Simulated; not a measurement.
# P2Fe2Sr, PBEsol +U with spin-orbit coupling: a self-consistent calculation at fixed positions

Program: an electronic-structure code (development build), plane waves with its own PAW datasets. The cell is a known structure type with other elements put in, at an estimated volume. It was generated, and needn't be a real material.

## Input

Lengths are in Å, energies in eV and positions fractional. Keys for the starting density, mixing and convergence are left out.

```yaml
crystal:
  lattice:
    - [0.0, 4.222498, 0.0]
    - [4.222498, 0.0, 0.0]
    - [2.111249, 2.111249, -4.838299]
  atoms:
    - { symbol: P, position: [0.386, 0.386, 0.228] }
    - { symbol: P, position: [0.614, 0.614, 0.772] }
    - { symbol: Fe, position: [0.75, 0.25, 0.5], spin: 4, spin_axis: [0.0, 1.0, 0.0] }
    - { symbol: Fe, position: [0.25, 0.75, 0.5], spin: 4, spin_axis: [0.0, 1.0, 0.0] }
    - { symbol: Sr, position: [0.0, 0.0, 0.0] }
kpoints:
  mp_grid: { grid: [5, 5, 4], shift: [0.5, 0.5, 0.5] }
magnetization:
  noncollinear: true
  spin_orbit: true
scf:
  occupations: { method: fermi_dirac }
hamiltonian:
  pseudopotentials: { kind: paw_fr }
  xc: pbesol
  hubbard:
    projectors: all-electron-ortho-atomic
    sites: [{ species: Fe, l: d, u_eff: 4.3 }]
basis:
  ecutwfc: 420
```

## Result

- Free energy: -13869.1372 eV per cell, -2773.8274 eV per atom (its zero depends on the PAW datasets)
- Energy extrapolated to zero smearing: -13869.1317 eV per cell
- Valence electrons: 52
- k-points at the start of the run: 100 (the crystal's symmetry wasn't imposed)
- Spin: spinor wavefunctions
- Total spin moment of the cell: about (0.0, 0.0, 0.0) μB

Electrons near each atom are the smooth valence density's integral over a sphere (radii in Å: P 1.39, Fe 1.40, Sr 1.40). The spheres may overlap, only waves up to 11 Å⁻¹ are summed, and the values aren't ionic charges. The spin moments are the program's own, under a smooth weight round each atom that overlaps its neighbours', so an atom can show some of a neighbour's spin and they needn't add up to the total.

| Atom | Electrons | Spin moment (x, y, z), μB |
|---|---|---|
| P 1 | 4.84 | 0.00, 0.00, 0.00 |
| P 2 | 4.84 | 0.00, 0.00, 0.00 |
| Fe 3 | 15.55 | -1.80, -1.82, 0.04 |
| Fe 4 | 15.55 | 1.80, 1.82, -0.04 |
| Sr 5 | 8.13 | 0.00, 0.00, 0.00 |

Eigenvalues of the Hubbard occupation matrices (spin and orbital together):

- Fe 3 3d: 0.07 0.08 0.08 0.88 0.89 0.95 0.96 0.97 0.97 0.97
- Fe 4 3d: 0.07 0.08 0.08 0.88 0.89 0.95 0.96 0.97 0.97 0.97

Long-wave Fourier components of the smooth valence density, as its integral over the cell times exp(-iG·r), in electrons:

| h k l | d, Å | Re | Im |
|---|---|---|---|
| 0 0 1 | 4.838 | -19.7 | 0.00 |
| 0 1 0 | 3.870 | 1.87 | 0.00 |
| 0 1 1 | 3.870 | 1.88 | 0.00 |
| 1 0 0 | 3.870 | 1.87 | 0.00 |
| 1 0 1 | 3.870 | 1.88 | 0.00 |
| 1 1 1 | 2.986 | -14.8 | 0.00 |
| 1 -1 0 | 2.986 | -14.8 | 0.00 |
| 0 1 2 | 2.563 | 5.06 | 0.00 |
| 0 1 -1 | 2.563 | 5.06 | 0.00 |
| 1 0 2 | 2.563 | 5.06 | 0.00 |
| 1 0 -1 | 2.563 | 5.06 | 0.00 |
| 1 1 0 | 2.541 | 24.6 | 0.00 |
| 1 1 2 | 2.541 | 24.6 | 0.00 |
| 1 -1 1 | 2.541 | 24.6 | 0.00 |

This state isn't known to be the ground state.
